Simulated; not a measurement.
# Ni2Na4O4, B3LYP: a self-consistent calculation at fixed positions

Program: an electronic-structure code (development build), plane waves with its own PAW datasets. The cell is strained, with displaced atoms. It was generated, and needn't be a real material.

## Input

Lengths are in Å, energies in eV and positions fractional. Keys for the starting density, mixing and convergence are left out.

```yaml
crystal:
  lattice:
    - [2.925507, 0.026774, -0.045669]
    - [1.414618, -5.331722, -0.006578]
    - [0.134092, 0.026549, -8.23353]
  atoms:
    - { symbol: Ni, position: [0.160658, 0.764453, 0.985404] }
    - { symbol: Ni, position: [0.892461, 0.199108, 0.485325] }
    - { symbol: Na, position: [0.394526, 0.211717, 0.156483] }
    - { symbol: Na, position: [0.595767, 0.798209, 0.640091] }
    - { symbol: Na, position: [0.105936, 0.716885, 0.350361] }
    - { symbol: Na, position: [0.867794, 0.277136, 0.854465] }
    - { symbol: O, position: [0.497437, 0.044789, 0.409221] }
    - { symbol: O, position: [0.562698, 0.931171, 0.913532] }
    - { symbol: O, position: [0.291392, 0.431214, 0.599637] }
    - { symbol: O, position: [0.721398, 0.558481, 0.109278] }
kpoints:
  mp_grid: { grid: [4, 2, 1], shift: [0, 0, 0] }
magnetization:
  spin_polarized: false
scf:
  occupations: { method: fermi_dirac }
hamiltonian:
  pseudopotentials: { kind: paw }
  xc: b3lyp
basis:
  ecutwfc: 420
```

## Result

The hybrid ran on the mesh above. Its free energy and density were then corrected to a 6×4×3 mesh, by adding the change that a BLYP run showed between the two meshes.

- Free energy: -19930.4262 eV per cell, -1993.0426 eV per atom (its zero depends on the PAW datasets)
- Valence electrons: 96
- k-points at the start of the run: 6
- Spin: not polarised

Electrons near each atom are the smooth valence density's integral over a sphere (radii in Å: Ni 1.38, Na 1.40, O 0.95). The spheres may overlap, only waves up to 11 Å⁻¹ are summed, and the values aren't ionic charges.

| Atom | Electrons |
|---|---|
| Ni 1 | 18.26 |
| Ni 2 | 18.34 |
| Na 3 | 8.45 |
| Na 4 | 8.41 |
| Na 5 | 8.39 |
| Na 6 | 8.34 |
| O 7 | 5.82 |
| O 8 | 5.77 |
| O 9 | 5.57 |
| O 10 | 5.60 |

Long-wave Fourier components of the smooth valence density, as its integral over the cell times exp(-iG·r), in electrons:

| h k l | d, Å | Re | Im |
|---|---|---|---|
| 0 0 1 | 8.230 | -0.66 | -1.07 |
| 0 1 0 | 5.344 | 7.86 | 1.04 |
| 0 1 -1 | 4.494 | -1.91 | 18.9 |
| 0 1 1 | 4.470 | -5.81 | 19.3 |
| 0 0 2 | 4.115 | 28.8 | 4.86 |
| 0 1 -2 | 3.270 | 7.52 | -9.90 |
| 0 1 2 | 3.251 | 6.54 | 13.4 |
| 1 0 0 | 2.833 | 5.90 | -0.73 |
| 1 1 0 | 2.808 | 9.21 | 0.51 |
| 0 0 3 | 2.743 | -0.88 | 2.62 |
| 1 0 1 | 2.706 | -9.50 | -11.0 |
| 1 1 1 | 2.681 | 10.9 | 4.74 |
| 0 2 0 | 2.672 | -33.2 | -3.74 |
| 1 0 -1 | 2.653 | 4.58 | -9.51 |

This state isn't known to be the ground state.
